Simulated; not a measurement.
# Se4Cu2Al2, r2SCAN: a self-consistent calculation at fixed positions

Program: an electronic-structure code (development build), plane waves with its own PAW datasets. The cell is strained, with displaced atoms. It was generated, and needn't be a real material.

## Input

Lengths are in Å, energies in eV and positions fractional. Keys for the starting density, mixing and convergence are left out.

```yaml
crystal:
  lattice:
    - [0.013884, 5.673829, 0.022632]
    - [5.603269, 0.013884, 0.01369]
    - [2.795267, 2.821853, -5.308257]
  atoms:
    - { symbol: Se, position: [0.369387, 0.389126, 0.756505] }
    - { symbol: Se, position: [0.612152, 0.124543, 0.25367] }
    - { symbol: Se, position: [0.874744, 0.861553, 0.747919] }
    - { symbol: Se, position: [0.130397, 0.616695, 0.255269] }
    - { symbol: Cu, position: [0.000177, 0.003763, 0.000359] }
    - { symbol: Cu, position: [0.755394, 0.252666, 0.495601] }
    - { symbol: Al, position: [0.50144, 0.507656, 0.993241] }
    - { symbol: Al, position: [0.257012, 0.759754, 0.492258] }
kpoints:
  mp_grid: { grid: [4, 4, 4], shift: [0.0, 0.5, 0.0] }
magnetization:
  spin_polarized: false
scf:
  occupations: { method: cold, width: 0.0107 }
  lower_state_search: "off"
hamiltonian:
  pseudopotentials: { kind: paw }
  xc: r2scan
basis:
  ecutwfc: 500
```

## Result

- Free energy: -36261.6619 eV per cell, -4532.7077 eV per atom (its zero depends on the PAW datasets)
- Energy extrapolated to zero smearing: -36261.6619 eV per cell
- Valence electrons: 108
- k-points at the start of the run: 32
- Spin: not polarised

Electrons near each atom are the smooth valence density's integral over a sphere (radii in Å: Se 1.40, Cu 1.40, Al 1.40). The spheres may overlap, only waves up to 11 Å⁻¹ are summed, and the values aren't ionic charges.

| Atom | Electrons |
|---|---|
| Se 1 | 15.30 |
| Se 2 | 15.29 |
| Se 3 | 15.30 |
| Se 4 | 15.28 |
| Cu 5 | 18.53 |
| Cu 6 | 18.57 |
| Al 7 | 2.35 |
| Al 8 | 2.33 |

Long-wave Fourier components of the smooth valence density, as the integral over the cell of the density times exp(-iG·r), in electrons:

| h k l | d, Å | Re | Im |
|---|---|---|---|
| 0 0 1 | 5.326 | -0.39 | -0.52 |
| 1 0 0 | 5.025 | 15.3 | 14.1 |
| 1 0 1 | 4.991 | 14.0 | -14.6 |
| 0 1 0 | 4.969 | 13.2 | -14.7 |
| 0 1 1 | 4.949 | 12.7 | 13.3 |
| 1 1 1 | 3.997 | 0.10 | 0.51 |
| 1 -1 0 | 3.977 | -0.05 | 1.29 |
| 1 1 0 | 3.211 | 29.7 | 44.3 |
| 1 -1 -1 | 3.190 | 32.4 | -45.5 |
| 1 -1 1 | 3.183 | 31.6 | 45.7 |
| 1 1 2 | 3.183 | 30.7 | -45.5 |
| 1 0 -1 | 3.021 | 13.6 | -15.7 |
| 0 1 -1 | 3.006 | 16.2 | 14.5 |
| 1 0 2 | 2.999 | 15.6 | 14.5 |

This state isn't known to be the ground state.
